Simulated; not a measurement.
# WSr2O6Co, PBE +U: a self-consistent calculation at fixed positions

Program: an electronic-structure code (development build), plane waves with its own PAW datasets. The cell is strained, with displaced atoms. It was generated, and needn't be a real material.

## Input

Lengths are in Å, energies in eV and positions fractional. Keys for the starting density, mixing and convergence are left out.

```yaml
crystal:
  lattice:
    - [-0.142374, 3.911122, 3.855984]
    - [4.02623, -0.205884, 3.919495]
    - [3.879341, 3.827744, -0.058996]
  atoms:
    - { symbol: W, position: [0.984084, 0.005674, 0.010373], spin: 1.0 }
    - { symbol: Sr, position: [0.226482, 0.252655, 0.268386] }
    - { symbol: Sr, position: [0.76178, 0.753124, 0.751213] }
    - { symbol: O, position: [0.752302, 0.256885, 0.24773] }
    - { symbol: O, position: [0.259641, 0.744732, 0.239063] }
    - { symbol: O, position: [0.24752, 0.747046, 0.751033] }
    - { symbol: O, position: [0.764404, 0.239967, 0.763146] }
    - { symbol: O, position: [0.251349, 0.246497, 0.751176] }
    - { symbol: O, position: [0.741864, 0.752465, 0.254863] }
    - { symbol: Co, position: [0.502047, 0.508604, 0.499575], spin: -3.0 }
kpoints:
  mp_grid: { grid: [4, 4, 4], shift: [0.5, 0.5, 0.0] }
magnetization:
  spin_polarized: true
scf:
  occupations: { method: fermi_dirac }
hamiltonian:
  pseudopotentials: { kind: paw }
  xc: pbe
  hubbard:
    projectors: all-electron-ortho-atomic
    sites:
      - { species: Co, l: d, u_eff: 4.42 }
      - { species: W, l: d, u_eff: 3.61 }
    double_counting: amf
basis:
  ecutwfc: 420
```

## Result

- Free energy: -26013.9039 eV per cell, -2601.3904 eV per atom (its zero depends on the PAW datasets)
- Energy extrapolated to zero smearing: -26013.9034 eV per cell
- Valence electrons: 87
- k-points at the start of the run: 32
- Spin: collinear
- Total spin moment of the cell: about -1.0 μB

Electrons near each atom are the smooth valence density's integral over a sphere (radii in Å: W 1.40, Sr 1.40, O 0.95, Co 1.39). The spheres may overlap, only waves up to 11 Å⁻¹ are summed, and the values aren't ionic charges. The spin moments are the program's own, from other spheres that don't overlap.

| Atom | Electrons | Spin moment, μB |
|---|---|---|
| W 1 | 13.16 | -0.03 |
| Sr 2 | 8.02 | 0.00 |
| Sr 3 | 8.02 | 0.00 |
| O 4 | 5.73 | -0.01 |
| O 5 | 5.71 | -0.03 |
| O 6 | 5.69 | -0.02 |
| O 7 | 5.78 | -0.02 |
| O 8 | 5.72 | 0.00 |
| O 9 | 5.76 | 0.00 |
| Co 10 | 17.09 | -0.80 |

Long-wave Fourier components of the smooth valence density, as its integral over the cell times exp(-iG·r), in electrons:

| h k l | d, Å | Re | Im |
|---|---|---|---|
| 0 1 0 | 4.742 | -4.37 | 0.50 |
| 1 0 0 | 4.641 | -3.01 | 1.10 |
| 0 0 1 | 4.519 | -4.48 | -0.61 |
| 1 1 1 | 4.428 | -4.90 | 0.89 |
| 0 1 1 | 4.016 | 21.2 | -0.30 |
| 1 0 1 | 3.963 | 21.3 | 1.40 |
| 1 1 0 | 3.916 | 21.1 | -1.23 |
| 1 -1 0 | 2.929 | 19.2 | 3.11 |
| 0 1 -1 | 2.830 | 18.7 | -0.94 |
| 1 0 -1 | 2.804 | 18.2 | 0.83 |
| 1 2 1 | 2.803 | 18.4 | -1.97 |
| 2 1 1 | 2.743 | 17.9 | 0.32 |
| 1 1 2 | 2.724 | 17.9 | -1.75 |
| 0 2 1 | 2.470 | -4.81 | 0.31 |

This state isn't known to be the ground state.
